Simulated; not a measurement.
# SrTiO3, PBE: a self-consistent calculation at fixed positions

Program: an electronic-structure code (development build), plane waves with its own PAW datasets. The cell is strained, with displaced atoms. It was generated, and needn't be a real material.

## Input

Lengths are in Å, energies in eV and positions fractional. Keys for the starting density, mixing and convergence are left out.

```yaml
crystal:
  lattice:
    - [3.989109, 0.001241, 0.001186]
    - [0.001241, 3.988744, -0.000417]
    - [0.001186, -0.000417, 3.988949]
  atoms:
    - { symbol: Sr, position: [0.007811, 0.000789, 0.001593] }
    - { symbol: Ti, position: [0.485906, 0.495077, 0.499212] }
    - { symbol: O, position: [0.990883, 0.496551, 0.507266] }
    - { symbol: O, position: [0.507756, 0.003914, 0.517618] }
    - { symbol: O, position: [0.497838, 0.50683, 0.001099] }
kpoints:
  mp_grid: { grid: [5, 5, 5], shift: [0.0, 0.0, 0.0] }
magnetization:
  spin_polarized: false
scf:
  occupations: { method: fermi_dirac }
  lower_state_search: "off"
hamiltonian:
  pseudopotentials: { kind: paw }
  xc: pbe
basis:
  ecutwfc: 420
```

## Result

- Free energy: -7754.3987 eV per cell, -1550.8797 eV per atom (its zero depends on the PAW datasets)
- Energy extrapolated to zero smearing: -7754.3987 eV per cell
- Valence electrons: 40
- k-points at the start of the run: 63
- Spin: not polarised

Electrons near each atom are the smooth valence density's integral over a sphere (radii in Å: Sr 1.40, Ti 1.40, O 0.95). The spheres may overlap, only waves up to 11 Å⁻¹ are summed, and the values aren't ionic charges.

| Atom | Electrons |
|---|---|
| Sr 1 | 8.02 |
| Ti 2 | 11.72 |
| O 3 | 5.69 |
| O 4 | 5.69 |
| O 5 | 5.69 |

Long-wave Fourier components of the smooth valence density, as its integral over the cell times exp(-iG·r), in electrons:

| h k l | d, Å | Re | Im |
|---|---|---|---|
| 1 0 0 | 3.989 | -7.63 | -0.59 |
| 0 0 1 | 3.989 | -7.62 | 0.67 |
| 0 1 0 | 3.989 | -7.65 | -0.32 |
| 1 0 1 | 2.821 | 6.65 | -0.38 |
| 1 1 0 | 2.821 | 6.71 | 0.44 |
| 0 1 -1 | 2.821 | 6.75 | 0.28 |
| 0 1 1 | 2.820 | 6.78 | 0.89 |
| 1 0 -1 | 2.820 | 6.73 | 0.14 |
| 1 -1 0 | 2.820 | 6.72 | 0.40 |
| 1 1 1 | 2.304 | 8.33 | -1.59 |
| 1 1 -1 | 2.303 | 8.36 | -0.29 |
| 1 -1 1 | 2.303 | 8.33 | -0.87 |
| 1 -1 -1 | 2.302 | 8.32 | 0.44 |
| 2 0 0 | 1.995 | 16.0 | 0.74 |

This state isn't known to be the ground state.
